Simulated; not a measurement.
# Mg2Cl4, r2SCAN: a self-consistent calculation at fixed positions

Program: an electronic-structure code (development build), plane waves with its own PAW datasets. The cell is a known structure type with other elements put in, then strained and with its atoms displaced. It was generated, and needn't be a real material.

## Input

Lengths are in Å, energies in eV and positions fractional. Keys for the starting density, mixing and convergence are left out.

```yaml
crystal:
  lattice:
    - [5.565523, 0.042317, -0.004428]
    - [0.042317, 5.686812, 0.191005]
    - [-0.002924, 0.126098, 3.781878]
  atoms:
    - { symbol: Mg, position: [0.9971, 0.987867, 0.01908] }
    - { symbol: Mg, position: [0.521113, 0.519229, 0.450481] }
    - { symbol: Cl, position: [0.344104, 0.305971, 0.951661] }
    - { symbol: Cl, position: [0.166115, 0.813126, 0.498694] }
    - { symbol: Cl, position: [0.707876, 0.699748, 0.943272] }
    - { symbol: Cl, position: [0.808468, 0.180169, 0.520877] }
kpoints:
  mp_grid: { grid: [3, 3, 5], shift: [0.0, 0.0, 0.5] }
magnetization:
  spin_polarized: false
scf:
  occupations: { method: fermi_dirac }
  lower_state_search: "off"
hamiltonian:
  pseudopotentials: { kind: paw }
  xc: r2scan
basis:
  ecutwfc: 500
```

## Result

- Free energy: -8198.7381 eV per cell, -1366.4563 eV per atom (its zero depends on the PAW datasets)
- Energy extrapolated to zero smearing: -8198.7381 eV per cell
- Valence electrons: 48
- k-points at the start of the run: 23
- Spin: not polarised

Electrons near each atom are the smooth valence density's integral over a sphere (radii in Å: Mg 1.40, Cl 1.28). The spheres may overlap, only waves up to 11 Å⁻¹ are summed, and the values aren't ionic charges.

| Atom | Electrons |
|---|---|
| Mg 1 | 9.33 |
| Mg 2 | 9.10 |
| Cl 3 | 6.32 |
| Cl 4 | 6.39 |
| Cl 5 | 6.38 |
| Cl 6 | 6.37 |

Long-wave Fourier components of the smooth valence density, as its integral over the cell times exp(-iG·r), in electrons:

| h k l | d, Å | Re | Im |
|---|---|---|---|
| 0 1 0 | 5.677 | 0.95 | 1.80 |
| 1 0 0 | 5.565 | 0.33 | 2.45 |
| 1 1 0 | 4.004 | 18.0 | 1.04 |
| 1 -1 0 | 3.944 | 18.7 | -2.28 |
| 0 0 1 | 3.776 | -0.14 | 0.26 |
| 0 1 1 | 3.245 | 9.06 | 0.34 |
| 1 0 -1 | 3.128 | 8.21 | -1.03 |
| 1 0 1 | 3.121 | 7.17 | -0.06 |
| 0 1 -1 | 3.051 | 7.85 | -1.05 |
| 0 2 0 | 2.838 | 4.12 | -0.54 |
| 1 1 1 | 2.812 | -10.9 | -1.48 |
| 1 -1 -1 | 2.795 | 10.5 | 0.24 |
| 2 0 0 | 2.783 | 5.72 | -0.86 |
| 1 1 -1 | 2.687 | -8.84 | 6.27 |

This state isn't known to be the ground state.
